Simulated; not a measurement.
# CeIn5CoZnCl2, PBE: a self-consistent calculation at fixed positions

Program: an electronic-structure code (development build), plane waves with its own PAW datasets. The cell is a stack of two films. It was generated, and needn't be a real material.

## Input

Lengths are in Å, energies in eV and positions fractional. Keys for the starting density, mixing and convergence are left out.

```yaml
crystal:
  lattice:
    - [4.100208, -0.001554, -0.003254]
    - [-0.002569, 6.778591, 0.013663]
    - [-0.006558, 0.016651, 8.260899]
  atoms:
    - { symbol: Ce, position: [0.769982, 0.092114, 0.165423] }
    - { symbol: In, position: [0.219052, 0.373086, 0.176843] }
    - { symbol: In, position: [0.78608, 0.353579, 0.466683] }
    - { symbol: In, position: [0.224175, 0.768512, 0.133984] }
    - { symbol: In, position: [0.768436, 0.762944, 0.514342] }
    - { symbol: Co, position: [0.714998, 0.568766, 0.177617] }
    - { symbol: In, position: [0.218589, 0.030475, 0.512712] }
    - { symbol: Zn, position: [0.321969, 0.381164, 0.916867] }
    - { symbol: Cl, position: [0.820981, 0.223866, 0.755712] }
    - { symbol: Cl, position: [0.361795, 0.712427, 0.7569] }
kpoints:
  mp_grid: { grid: [5, 3, 2], shift: [0.0, 0.0, 0.5] }
magnetization:
  spin_polarized: false
scf:
  occupations: { method: fermi_dirac }
  lower_state_search: "off"
hamiltonian:
  pseudopotentials: { kind: paw }
  xc: pbe
basis:
  ecutwfc: 420
```

## Result

- Free energy: -45166.4364 eV per cell, -4516.6436 eV per atom (its zero depends on the PAW datasets)
- Energy extrapolated to zero smearing: -45166.2529 eV per cell
- Valence electrons: 120
- k-points at the start of the run: 15
- Spin: not polarised

Electrons near each atom are the smooth valence density's integral over a sphere (radii in Å: Ce 1.40, In 1.40, Co 1.39, Zn 1.40, Cl 1.28). The spheres may overlap, only waves up to 11 Å⁻¹ are summed, and the values aren't ionic charges.

| Atom | Electrons |
|---|---|
| Ce 1 | 9.50 |
| In 2 | 12.17 |
| In 3 | 11.58 |
| In 4 | 11.75 |
| In 5 | 11.54 |
| Co 6 | 16.81 |
| In 7 | 11.57 |
| Zn 8 | 11.29 |
| Cl 9 | 6.22 |
| Cl 10 | 6.19 |

Long-wave Fourier components of the smooth valence density, as its integral over the cell times exp(-iG·r), in electrons:

| h k l | d, Å | Re | Im |
|---|---|---|---|
| 0 0 1 | 8.261 | 0.61 | -25.3 |
| 0 1 0 | 6.779 | -16.4 | -2.83 |
| 0 1 1 | 5.251 | -12.9 | 7.90 |
| 0 1 -1 | 5.230 | -20.4 | -12.3 |
| 0 0 2 | 4.130 | 3.39 | -24.7 |
| 1 0 0 | 4.100 | 0.90 | 3.55 |
| 1 0 -1 | 3.675 | -15.8 | -12.8 |
| 1 0 1 | 3.670 | 0.76 | -20.1 |
| 0 1 2 | 3.534 | 24.5 | -1.74 |
| 0 1 -2 | 3.521 | -4.71 | -1.62 |
| 1 -1 0 | 3.510 | 8.90 | -3.65 |
| 1 1 0 | 3.507 | 4.53 | -11.8 |
| 0 2 0 | 3.389 | -6.98 | 7.04 |
| 1 -1 -1 | 3.234 | 10.4 | 15.5 |

This state isn't known to be the ground state.
